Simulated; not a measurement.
# H2Pb2, PBE: a self-consistent calculation at fixed positions

Program: an electronic-structure code (development build), plane waves with its own PAW datasets. The cell is a known structure type with other elements put in, then strained and with its atoms displaced. It was generated, and needn't be a real material.

## Input

Lengths are in Å, energies in eV and positions fractional. Keys for the starting density, mixing and convergence are left out.

```yaml
crystal:
  lattice:
    - [-0.010167, 3.376456, 0.00923]
    - [3.326991, -0.010167, -0.001475]
    - [1.660934, 1.667359, -5.741979]
  atoms:
    - { symbol: H, position: [0.95306, 0.972348, 0.033046] }
    - { symbol: H, position: [0.806742, 0.330999, 0.471523] }
    - { symbol: Pb, position: [0.567605, 0.37152, 0.998051] }
    - { symbol: Pb, position: [0.314067, 0.775497, 0.515354] }
kpoints:
  mp_grid: { grid: [6, 6, 3], shift: [0.5, 0.0, 0.0] }
magnetization:
  spin_polarized: false
scf:
  occupations: { method: fermi_dirac }
  lower_state_search: "off"
hamiltonian:
  pseudopotentials: { kind: paw }
  xc: pbe
basis:
  ecutwfc: 420
```

## Result

- Free energy: -23842.2579 eV per cell, -5960.5645 eV per atom (its zero depends on the PAW datasets)
- Energy extrapolated to zero smearing: -23842.2382 eV per cell
- Valence electrons: 30
- k-points at the start of the run: 54
- Spin: not polarised

Electrons near each atom are the smooth valence density's integral over a sphere (radii in Å: H 0.66, Pb 1.40). The spheres may overlap, only waves up to 11 Å⁻¹ are summed, and the values aren't ionic charges.

| Atom | Electrons |
|---|---|
| H 1 | 0.64 |
| H 2 | 0.59 |
| Pb 3 | 12.09 |
| Pb 4 | 12.02 |

Long-wave Fourier components of the smooth valence density, as its integral over the cell times exp(-iG·r), in electrons:

| h k l | d, Å | Re | Im |
|---|---|---|---|
| 0 0 1 | 5.746 | 0.05 | 0.89 |
| 1 0 0 | 3.244 | -9.55 | -3.21 |
| 1 0 1 | 3.235 | -2.93 | 9.61 |
| 0 1 1 | 3.196 | -6.52 | -12.8 |
| 0 1 0 | 3.195 | -3.89 | 1.60 |
| 0 0 2 | 2.873 | 15.3 | -1.22 |
| 1 0 -1 | 2.540 | -3.48 | 8.21 |
| 1 0 2 | 2.526 | -8.43 | -2.14 |
| 0 1 2 | 2.513 | -1.48 | 0.46 |
| 0 1 -1 | 2.511 | -3.67 | -9.62 |
| 1 -1 0 | 2.377 | -3.53 | -3.95 |
| 1 1 1 | 2.363 | 0.88 | 6.09 |
| 1 -1 -1 | 2.200 | 7.60 | -5.26 |
| 1 -1 1 | 2.193 | 7.42 | -6.14 |

This state isn't known to be the ground state.
